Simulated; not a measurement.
# ZnAu5, PBE: a self-consistent calculation at fixed positions

Program: an electronic-structure code (development build), plane waves with its own PAW datasets. The cell is a known structure type with other elements put in, at an estimated volume. It was generated, and needn't be a real material.

## Input

Lengths are in Å, energies in eV and positions fractional. Keys for the starting density, mixing and convergence are left out.

```yaml
crystal:
  lattice:
    - [2.689208, 4.65784, 0.0]
    - [-2.689208, 4.65784, 0.0]
    - [0.0, 0.0, 4.412079]
  atoms:
    - { symbol: Zn, position: [0.0, 0.0, 0.0] }
    - { symbol: Au, position: [0.3333, 0.3334, 0.0] }
    - { symbol: Au, position: [0.6666, 0.6667, 0.0] }
    - { symbol: Au, position: [0.5, 0.5, 0.5] }
    - { symbol: Au, position: [0.5, 0.0, 0.5] }
    - { symbol: Au, position: [0.0, 0.5, 0.5] }
kpoints:
  mp_grid: { grid: [4, 4, 4], shift: [0.0, 0.0, 0.0] }
magnetization:
  spin_polarized: false
scf:
  occupations: { method: fermi_dirac, width: 0.1403 }
  lower_state_search: "off"
hamiltonian:
  pseudopotentials: { kind: paw }
  xc: pbe
basis:
  ecutwfc: 420
```

## Result

- Free energy: -69064.4213 eV per cell, -11510.7369 eV per atom (its zero depends on the PAW datasets)
- Energy extrapolated to zero smearing: -69064.3560 eV per cell
- Valence electrons: 107
- k-points at the start of the run: 21
- Spin: not polarised

Electrons near each atom are the smooth valence density's integral over a sphere (radii in Å: Zn 1.40, Au 1.40). The spheres may overlap, only waves up to 11 Å⁻¹ are summed, and the values aren't ionic charges.

| Atom | Electrons |
|---|---|
| Zn 1 | 10.78 |
| Au 2 | 18.01 |
| Au 3 | 18.01 |
| Au 4 | 18.07 |
| Au 5 | 18.06 |
| Au 6 | 18.06 |

Long-wave Fourier components of the smooth valence density, as its integral over the cell times exp(-iG·r), in electrons:

| h k l | d, Å | Re | Im |
|---|---|---|---|
| 0 1 0 | 4.658 | -20.6 | 0.00 |
| 1 0 0 | 4.658 | -20.6 | 0.00 |
| 1 1 0 | 4.658 | -20.6 | 0.00 |
| 0 0 1 | 4.412 | -5.04 | 0.00 |
| 0 1 1 | 3.203 | 8.66 | 0.00 |
| 0 1 -1 | 3.203 | 8.66 | 0.00 |
| 1 0 1 | 3.203 | 8.66 | 0.00 |
| 1 0 -1 | 3.203 | 8.66 | 0.00 |
| 1 1 1 | 3.203 | 8.67 | 0.00 |
| 1 1 -1 | 3.203 | 8.67 | 0.00 |
| 1 -1 0 | 2.689 | 18.3 | 0.01 |
| 1 2 0 | 2.689 | 18.3 | -0.01 |
| 2 1 0 | 2.689 | 18.3 | 0.01 |
| 0 2 0 | 2.329 | 24.9 | 0.01 |

This state isn't known to be the ground state.
